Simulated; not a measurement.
# Bi2O4BrEr, r2SCAN: a self-consistent calculation at fixed positions

Program: an electronic-structure code (development build), plane waves with its own PAW datasets. The cell is strained, with displaced atoms. It was generated, and needn't be a real material.

## Input

Lengths are in Å, energies in eV and positions fractional. Keys for the starting density, mixing and convergence are left out.

```yaml
crystal:
  lattice:
    - [3.992498, 0.034905, -0.031474]
    - [0.034905, 3.791723, -0.078032]
    - [-0.074546, -0.18482, 9.488464]
  atoms:
    - { symbol: Bi, position: [0.455965, 0.482723, 0.717998] }
    - { symbol: Bi, position: [0.509844, 0.43299, 0.272229] }
    - { symbol: O, position: [0.479353, 0.011988, 0.858455] }
    - { symbol: O, position: [0.982096, 0.471016, 0.842892] }
    - { symbol: O, position: [0.523367, 0.985897, 0.142635] }
    - { symbol: O, position: [0.045465, 0.492233, 0.165651] }
    - { symbol: Br, position: [0.019837, 0.017774, 0.50752] }
    - { symbol: Er, position: [0.028858, 0.979961, 0.028968] }
kpoints:
  mp_grid: { grid: [5, 5, 2], shift: [0.0, 0.0, 0.0] }
magnetization:
  spin_polarized: false
scf:
  occupations: { method: fermi_dirac }
  lower_state_search: standard
hamiltonian:
  pseudopotentials: { kind: paw }
  xc: r2scan
basis:
  ecutwfc: 500
```

## Result

- Free energy: -41990.4562 eV per cell, -5248.8070 eV per atom (its zero depends on the PAW datasets)
- Energy extrapolated to zero smearing: -41990.2660 eV per cell
- Valence electrons: 83
- k-points at the start of the run: 26
- Spin: not polarised

Electrons near each atom are the smooth valence density's integral over a sphere (radii in Å: Bi 1.40, O 0.95, Br 1.40, Er 1.40). The spheres may overlap, only waves up to 11 Å⁻¹ are summed, and the values aren't ionic charges.

| Atom | Electrons |
|---|---|
| Bi 1 | 12.61 |
| Bi 2 | 12.79 |
| O 3 | 5.61 |
| O 4 | 5.60 |
| O 5 | 5.78 |
| O 6 | 5.76 |
| Br 7 | 6.11 |
| Er 8 | 19.93 |

Long-wave Fourier components of the smooth valence density, as its integral over the cell times exp(-iG·r), in electrons:

| h k l | d, Å | Re | Im |
|---|---|---|---|
| 0 0 1 | 9.482 | 22.9 | -3.68 |
| 0 0 2 | 4.741 | -6.14 | -7.76 |
| 1 0 0 | 3.992 | 1.29 | -6.44 |
| 0 1 0 | 3.789 | 2.16 | -4.41 |
| 1 0 -1 | 3.699 | 12.0 | -0.05 |
| 1 0 1 | 3.659 | 15.9 | -4.60 |
| 0 1 -1 | 3.568 | 17.1 | 5.67 |
| 0 1 1 | 3.471 | 14.7 | -0.62 |
| 0 0 3 | 3.161 | 0.01 | -5.74 |
| 1 0 -2 | 3.077 | 31.7 | 3.31 |
| 1 0 2 | 3.031 | 26.5 | -5.19 |
| 0 1 -2 | 3.019 | 30.1 | 10.1 |
| 0 1 2 | 2.904 | 33.8 | 1.07 |
| 1 1 0 | 2.772 | 12.6 | 3.64 |

This state isn't known to be the ground state.
